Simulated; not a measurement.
# Eu2Cl4, PBE +U: a self-consistent calculation at fixed positions

Program: an electronic-structure code (development build), plane waves with its own PAW datasets. The cell is a known structure type with other elements put in, at an estimated volume. It was generated, and needn't be a real material.

## Input

Lengths are in Å, energies in eV and positions fractional. Keys for the starting density, mixing and convergence are left out.

```yaml
crystal:
  lattice:
    - [3.39242588, 3.39242588, 0.0]
    - [-3.39242588, 3.39242588, 0.0]
    - [0.0, 0.0, 6.78485176]
  atoms:
    - { symbol: Eu, position: [0.0, 0.0, 0.0], spin: 7.0 }
    - { symbol: Eu, position: [0.5, 0.5, 0.5], spin: 7.0 }
    - { symbol: Cl, position: [0.5, 0.0, 0.25] }
    - { symbol: Cl, position: [0.0, 0.5, 0.75] }
    - { symbol: Cl, position: [0.5, 0.0, 0.75] }
    - { symbol: Cl, position: [0.0, 0.5, 0.25] }
kpoints:
  mp_grid: { grid: [4, 4, 3], shift: [0.0, 0.0, 0.5] }
magnetization:
  spin_polarized: true
scf:
  occupations: { method: fermi_dirac }
hamiltonian:
  pseudopotentials: { kind: paw }
  xc: pbe
  hubbard:
    projectors: all-electron-ortho-atomic
    sites: [{ species: Eu, l: f, u_eff: 5.09 }]
basis:
  ecutwfc: 420
```

## Result

- Free energy: -21864.8843 eV per cell, -3644.1474 eV per atom (its zero depends on the PAW datasets)
- Energy extrapolated to zero smearing: -21864.8843 eV per cell
- Valence electrons: 62
- k-points at the start of the run: 12
- Spin: collinear
- Total spin moment of the cell: about 14.0 μB

Electrons near each atom are the smooth valence density's integral over a sphere (radii in Å: Eu 1.40, Cl 1.28). The spheres may overlap, only waves up to 11 Å⁻¹ are summed, and the values aren't ionic charges. The spin moments are the program's own, from other spheres that don't overlap.

| Atom | Electrons | Spin moment, μB |
|---|---|---|
| Eu 1 | 14.84 | 6.88 |
| Eu 2 | 14.84 | 6.88 |
| Cl 3 | 6.29 | -0.01 |
| Cl 4 | 6.29 | -0.01 |
| Cl 5 | 6.29 | -0.01 |
| Cl 6 | 6.29 | -0.01 |

Long-wave Fourier components of the smooth valence density, as the integral over the cell of the density times exp(-iG·r), in electrons:

| h k l | d, Å | Re | Im |
|---|---|---|---|
| 1 0 1 | 3.917 | 23.7 | 0.00 |
| 1 0 -1 | 3.917 | 23.7 | 0.00 |
| 0 1 1 | 3.917 | 23.7 | 0.00 |
| 0 1 -1 | 3.917 | 23.7 | 0.00 |
| 1 -1 0 | 3.392 | 4.97 | 0.00 |
| 0 0 2 | 3.392 | 4.97 | 0.00 |
| 1 1 0 | 3.392 | 4.97 | 0.00 |
| 1 -1 2 | 2.399 | 25.2 | 0.00 |
| 1 -1 -2 | 2.399 | 25.2 | 0.00 |
| 2 0 0 | 2.399 | 25.2 | 0.00 |
| 0 2 0 | 2.399 | 25.2 | 0.00 |
| 1 1 2 | 2.399 | 25.2 | 0.00 |
| 1 1 -2 | 2.399 | 25.2 | 0.00 |
| 1 -2 1 | 2.046 | 12.6 | 0.00 |

This state isn't known to be the ground state.
